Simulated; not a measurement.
# O4Bi2IEr, a composed functional +U: a self-consistent calculation at fixed positions

Program: an electronic-structure code (development build), plane waves with its own PAW datasets. The cell matches entry 1521899 of the Crystallography Open Database, at 1.024 times its volume per atom.

## Input

Lengths are in Å, energies in eV and positions fractional. Keys for the starting density, mixing and convergence are left out.

```yaml
crystal:
  lattice:
    - [3.91995467, 0.0, 0.0]
    - [0.0, 3.91995467, 0.0]
    - [0.0, 0.0, 9.62855998]
  atoms:
    - { symbol: O, position: [0.0, 0.5, 0.1395] }
    - { symbol: O, position: [0.5, 0.0, 0.1395] }
    - { symbol: O, position: [0.0, 0.5, 0.8605] }
    - { symbol: O, position: [0.5, 0.0, 0.8605] }
    - { symbol: Bi, position: [0.5, 0.5, 0.258] }
    - { symbol: Bi, position: [0.5, 0.5, 0.742] }
    - { symbol: I, position: [0.0, 0.0, 0.5] }
    - { symbol: Er, position: [0.0, 0.0, 0.0] }
kpoints:
  mp_grid: { grid: [5, 5, 2], shift: [0.5, 0.5, 0.5] }
magnetization:
  spin_polarized: true
scf:
  occupations: { method: fermi_dirac }
hamiltonian:
  pseudopotentials: { kind: paw }
  xc:
    exchange: { pbe: { weight: 1.0, kappa: 1.236, mu: 0.1396 } }
    correlation: { lda: 1.0 }
  hubbard:
    projectors: all-electron-ortho-atomic
    sites: [{ species: Er, l: f, u_eff: 7.16 }]
basis:
  ecutwfc: 420
```

## Result

- Free energy: -46563.6050 eV per cell, -5820.4506 eV per atom (its zero depends on the PAW datasets)
- Energy extrapolated to zero smearing: -46563.6050 eV per cell
- Valence electrons: 93
- k-points at the start of the run: 25 (the crystal's symmetry wasn't imposed)
- Spin: collinear
- Total spin moment of the cell: about 3.0 μB

Electrons near each atom are the smooth valence density's integral over a sphere (radii in Å: O 0.95, Bi 1.40, I 1.40, Er 1.40). The spheres may overlap, only waves up to 11 Å⁻¹ are summed, and the values aren't ionic charges. The spin moments are the program's own, from other spheres that don't overlap.

| Atom | Electrons | Spin moment, μB |
|---|---|---|
| O 1 | 5.70 | 0.00 |
| O 2 | 5.70 | 0.00 |
| O 3 | 5.70 | 0.00 |
| O 4 | 5.70 | 0.00 |
| Bi 5 | 12.70 | 0.00 |
| Bi 6 | 12.70 | 0.00 |
| I 7 | 15.18 | 0.00 |
| Er 8 | 19.85 | 2.97 |

Eigenvalues of the Hubbard occupation matrices (spin up; spin down):

- Er 8 4f: 1.00 1.00 1.00 1.00 1.00 1.00 1.00; 0.01 0.01 0.02 1.00 1.00 1.00 1.00

Long-wave Fourier components of the smooth valence density, as its integral over the cell times exp(-iG·r), in electrons:

| h k l | d, Å | Re | Im |
|---|---|---|---|
| 0 0 1 | 9.629 | 18.4 | 0.00 |
| 0 0 2 | 4.814 | 5.52 | 0.00 |
| 0 1 0 | 3.920 | 9.34 | 0.00 |
| 1 0 0 | 3.920 | 9.34 | 0.00 |
| 0 1 1 | 3.631 | 5.36 | 0.00 |
| 0 1 -1 | 3.631 | 5.36 | 0.00 |
| 1 0 1 | 3.631 | 5.36 | 0.00 |
| 1 0 -1 | 3.631 | 5.37 | 0.00 |
| 0 0 3 | 3.209 | -9.69 | 0.00 |
| 0 1 2 | 3.040 | 40.7 | 0.00 |
| 0 1 -2 | 3.040 | 40.7 | 0.00 |
| 1 0 2 | 3.040 | 40.7 | 0.00 |
| 1 0 -2 | 3.040 | 40.7 | 0.00 |
| 1 1 0 | 2.772 | 20.2 | 0.00 |

This state isn't known to be the ground state. An open f shell has many self-consistent states, and a run often ends in a higher one.
